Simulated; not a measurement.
# FeO3Ru, r2SCAN: a self-consistent calculation at fixed positions

Program: an electronic-structure code (development build), plane waves with its own PAW datasets. The cell is a known structure type with other elements put in, then strained and with its atoms displaced. It was generated, and needn't be a real material.

## Input

Lengths are in Å, energies in eV and positions fractional. Keys for the starting density, mixing and convergence are left out.

```yaml
crystal:
  lattice:
    - [3.478269, -0.015751, 0.080202]
    - [-0.015751, 3.502701, 0.00351]
    - [0.080202, 0.00351, 3.37557]
  atoms:
    - { symbol: Fe, position: [0.489228, 0.463206, 0.496366], spin: 4.0 }
    - { symbol: O, position: [0.529987, 0.527941, 0.989424], spin: 0.0 }
    - { symbol: O, position: [0.013056, 0.476831, 0.481191], spin: 0.0 }
    - { symbol: O, position: [0.484488, 0.010511, 0.495915], spin: 0.0 }
    - { symbol: Ru, position: [0.02027, 0.005975, 0.991872], spin: -2.0 }
kpoints:
  mp_grid: { grid: [5, 5, 5], shift: [0.5, 0.5, 0.0] }
magnetization:
  spin_polarized: true
scf:
  occupations: { method: fermi_dirac }
hamiltonian:
  pseudopotentials: { kind: paw }
  xc: r2scan
basis:
  ecutwfc: 500
```

## Result

- Free energy: -12074.7451 eV per cell, -2414.9490 eV per atom (its zero depends on the PAW datasets)
- Energy extrapolated to zero smearing: -12074.6864 eV per cell
- Valence electrons: 50
- k-points at the start of the run: 63
- Spin: collinear
- Total spin moment of the cell: about -2.5 μB

Electrons near each atom are the smooth valence density's integral over a sphere (radii in Å: Fe 1.40, O 0.95, Ru 1.40). The spheres may overlap, only waves up to 11 Å⁻¹ are summed, and the values aren't ionic charges. The spin moments are the program's own, from other spheres that don't overlap.

| Atom | Electrons | Spin moment, μB |
|---|---|---|
| Fe 1 | 19.91 | 0.95 |
| O 2 | 5.96 | -0.09 |
| O 3 | 5.94 | -0.14 |
| O 4 | 5.98 | -0.09 |
| Ru 5 | 14.66 | -2.73 |

Long-wave Fourier components of the smooth valence density, as its integral over the cell times exp(-iG·r), in electrons:

| h k l | d, Å | Re | Im |
|---|---|---|---|
| 0 1 0 | 3.503 | -5.84 | -3.39 |
| 1 0 0 | 3.475 | -6.20 | -2.15 |
| 0 0 1 | 3.373 | -6.22 | -0.10 |
| 1 0 1 | 2.479 | 13.9 | 1.11 |
| 1 -1 0 | 2.478 | 14.0 | -2.16 |
| 1 1 0 | 2.456 | 13.1 | -0.07 |
| 0 1 1 | 2.432 | 13.4 | 4.18 |
| 0 1 -1 | 2.427 | 13.6 | 2.75 |
| 1 0 -1 | 2.366 | 13.5 | 1.07 |
| 1 -1 1 | 2.028 | 6.84 | 1.40 |
| 1 1 1 | 2.019 | 7.00 | -3.58 |
| 1 -1 -1 | 1.968 | 6.32 | -0.10 |
| 1 1 -1 | 1.953 | 6.26 | -4.88 |
| 0 2 0 | 1.751 | 18.4 | 2.41 |

This state isn't known to be the ground state.
